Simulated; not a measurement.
# Cl2Lu2O8H2, a composed functional: a self-consistent calculation at fixed positions

Program: an electronic-structure code (development build), plane waves with its own PAW datasets. The cell is a known structure type with other elements put in, at an estimated volume. It was generated, and needn't be a real material.

## Input

Lengths are in Å, energies in eV and positions fractional. Keys for the starting density, mixing and convergence are left out.

```yaml
crystal:
  lattice:
    - [4.569001, 0.0, 0.0]
    - [2.2845, -5.490187, 0.0]
    - [0.002052, 0.0, -6.185009]
  atoms:
    - { symbol: Cl, position: [0.77094, 0.38992, 0.6449] }
    - { symbol: Cl, position: [0.16086, 0.61008, 0.1449] }
    - { symbol: Lu, position: [0.4641, 0.0024, 0.8962] }
    - { symbol: Lu, position: [0.4665, 0.9976, 0.3962] }
    - { symbol: O, position: [0.7014, 0.1132, 0.6455] }
    - { symbol: O, position: [0.8146, 0.8868, 0.1455] }
    - { symbol: O, position: [0.0416, 0.3128, 0.4301] }
    - { symbol: O, position: [0.3544, 0.6872, 0.9301] }
    - { symbol: O, position: [0.5753, 0.3174, 0.4285] }
    - { symbol: O, position: [0.8927, 0.6826, 0.9285] }
    - { symbol: O, position: [0.2081, 0.1758, 0.1468] }
    - { symbol: O, position: [0.3839, 0.8242, 0.6468] }
    - { symbol: H, position: [0.035, 0.33, 0.14] }
    - { symbol: H, position: [0.365, 0.67, 0.64] }
kpoints:
  mp_grid: { grid: [4, 4, 3], shift: [0.0, 0.0, 0.0] }
magnetization:
  spin_polarized: false
scf:
  occupations: { method: fermi_dirac }
  lower_state_search: "off"
hamiltonian:
  pseudopotentials: { kind: paw }
  xc: { exchange: r2scan, correlation: pbe }
basis:
  ecutwfc: 500
```

## Result

- Free energy: -36212.3038 eV per cell, -2586.5931 eV per atom (its zero depends on the PAW datasets)
- Energy extrapolated to zero smearing: -36212.1811 eV per cell
- Valence electrons: 114
- k-points at the start of the run: 17
- Spin: not polarised

Electrons near each atom are the smooth valence density's integral over a sphere (radii in Å: Cl 1.28, Lu 1.40, O 0.95, H 0.66). The spheres may overlap, only waves up to 11 Å⁻¹ are summed, and the values aren't ionic charges.

| Atom | Electrons |
|---|---|
| Cl 1 | 6.87 |
| Cl 2 | 6.87 |
| Lu 3 | 23.72 |
| Lu 4 | 23.72 |
| O 5 | 5.79 |
| O 6 | 5.79 |
| O 7 | 5.68 |
| O 8 | 5.68 |
| O 9 | 5.70 |
| O 10 | 5.70 |
| O 11 | 6.10 |
| O 12 | 6.10 |
| H 13 | 1.10 |
| H 14 | 1.10 |

Long-wave Fourier components of the smooth valence density, as its integral over the cell times exp(-iG·r), in electrons:

| h k l | d, Å | Re | Im |
|---|---|---|---|
| 0 1 0 | 5.490 | 38.9 | 0.00 |
| 1 0 0 | 4.218 | -36.8 | -7.48 |
| 1 1 0 | 4.218 | -36.8 | -7.48 |
| 0 1 1 | 4.106 | -6.33 | 17.8 |
| 0 1 -1 | 4.106 | 6.33 | 17.8 |
| 1 0 1 | 3.486 | 0.98 | -15.1 |
| 1 1 1 | 3.486 | -0.98 | 15.1 |
| 1 0 -1 | 3.485 | 13.0 | 1.30 |
| 1 1 -1 | 3.485 | -13.0 | -1.30 |
| 0 0 2 | 3.092 | 13.7 | 22.6 |
| 1 2 0 | 2.857 | -39.5 | -2.76 |
| 1 -1 0 | 2.857 | -39.5 | -2.76 |
| 0 2 0 | 2.745 | 18.5 | 0.00 |
| 0 1 2 | 2.695 | 2.94 | 20.7 |

This state isn't known to be the ground state.
